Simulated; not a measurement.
# KRu4O7, PBE: a self-consistent calculation at fixed positions

Program: an electronic-structure code (development build), plane waves with its own PAW datasets. The cell is a crystal's, with a point defect. It was generated, and needn't be a real material.

## Input

Lengths are in Å, energies in eV and positions fractional. Keys for the starting density, mixing and convergence are left out.

```yaml
crystal:
  lattice:
    - [0.028942, -0.03555, 3.129663]
    - [4.851215, -4.909399, 1.666441]
    - [4.821697, 4.908823, -1.575242]
  atoms:
    - { symbol: K, position: [0.500125, 0.998367, 0.009314] }
    - { symbol: Ru, position: [0.135915, 0.188556, 0.518444] }
    - { symbol: Ru, position: [0.350781, 0.468547, 0.191216] }
    - { symbol: Ru, position: [0.801008, 0.822677, 0.482153] }
    - { symbol: Ru, position: [0.645978, 0.53013, 0.824191] }
    - { symbol: O, position: [0.150139, 0.929301, 0.322884] }
    - { symbol: O, position: [0.146719, 0.64297, 0.94803] }
    - { symbol: O, position: [0.804687, 0.051856, 0.651698] }
    - { symbol: O, position: [0.822757, 0.304677, 0.046426] }
    - { symbol: O, position: [0.178228, 0.372605, 0.715042] }
    - { symbol: O, position: [0.596542, 0.301549, 0.39353] }
    - { symbol: O, position: [0.461408, 0.709579, 0.622923] }
kpoints:
  mp_grid: { grid: [6, 3, 3], shift: [0.0, 0.0, 0.5] }
magnetization:
  spin_polarized: false
scf:
  occupations: { method: fermi_dirac, width: 0.0134 }
  lower_state_search: "off"
hamiltonian:
  pseudopotentials: { kind: paw }
  xc: pbe
basis:
  ecutwfc: 420
```

## Result

- Free energy: -29015.8167 eV per cell, -2417.9847 eV per atom (its zero depends on the PAW datasets)
- Energy extrapolated to zero smearing: -29015.8128 eV per cell
- Valence electrons: 115
- k-points at the start of the run: 28
- Spin: not polarised

Electrons near each atom are the smooth valence density's integral over a sphere (radii in Å: K 1.40, Ru 1.40, O 0.95). The spheres may overlap, only waves up to 11 Å⁻¹ are summed, and the values aren't ionic charges.

| Atom | Electrons |
|---|---|
| K 1 | 7.89 |
| Ru 2 | 16.13 |
| Ru 3 | 15.35 |
| Ru 4 | 15.53 |
| Ru 5 | 15.85 |
| O 6 | 5.64 |
| O 7 | 5.75 |
| O 8 | 5.70 |
| O 9 | 5.56 |
| O 10 | 5.76 |
| O 11 | 5.90 |
| O 12 | 5.75 |

Long-wave Fourier components of the smooth valence density, as its integral over the cell times exp(-iG·r), in electrons:

| h k l | d, Å | Re | Im |
|---|---|---|---|
| 0 0 1 | 6.878 | -13.7 | 4.67 |
| 0 1 0 | 6.877 | -10.6 | -4.67 |
| 0 1 -1 | 4.890 | -16.5 | 5.00 |
| 0 1 1 | 4.836 | -24.6 | -3.51 |
| 0 0 2 | 3.439 | 12.2 | -2.04 |
| 0 2 0 | 3.438 | 5.18 | 5.80 |
| 0 1 -2 | 3.090 | 27.9 | 3.03 |
| 0 2 -1 | 3.089 | 8.48 | -3.57 |
| 0 1 2 | 3.062 | 13.6 | -1.53 |
| 0 2 1 | 3.062 | 37.8 | -4.44 |
| 1 1 -1 | 3.000 | -6.60 | 7.36 |
| 1 1 0 | 2.993 | 4.40 | 0.83 |
| 1 0 -1 | 2.961 | -0.73 | -3.00 |
| 1 0 0 | 2.960 | -4.31 | 0.29 |

This state isn't known to be the ground state.
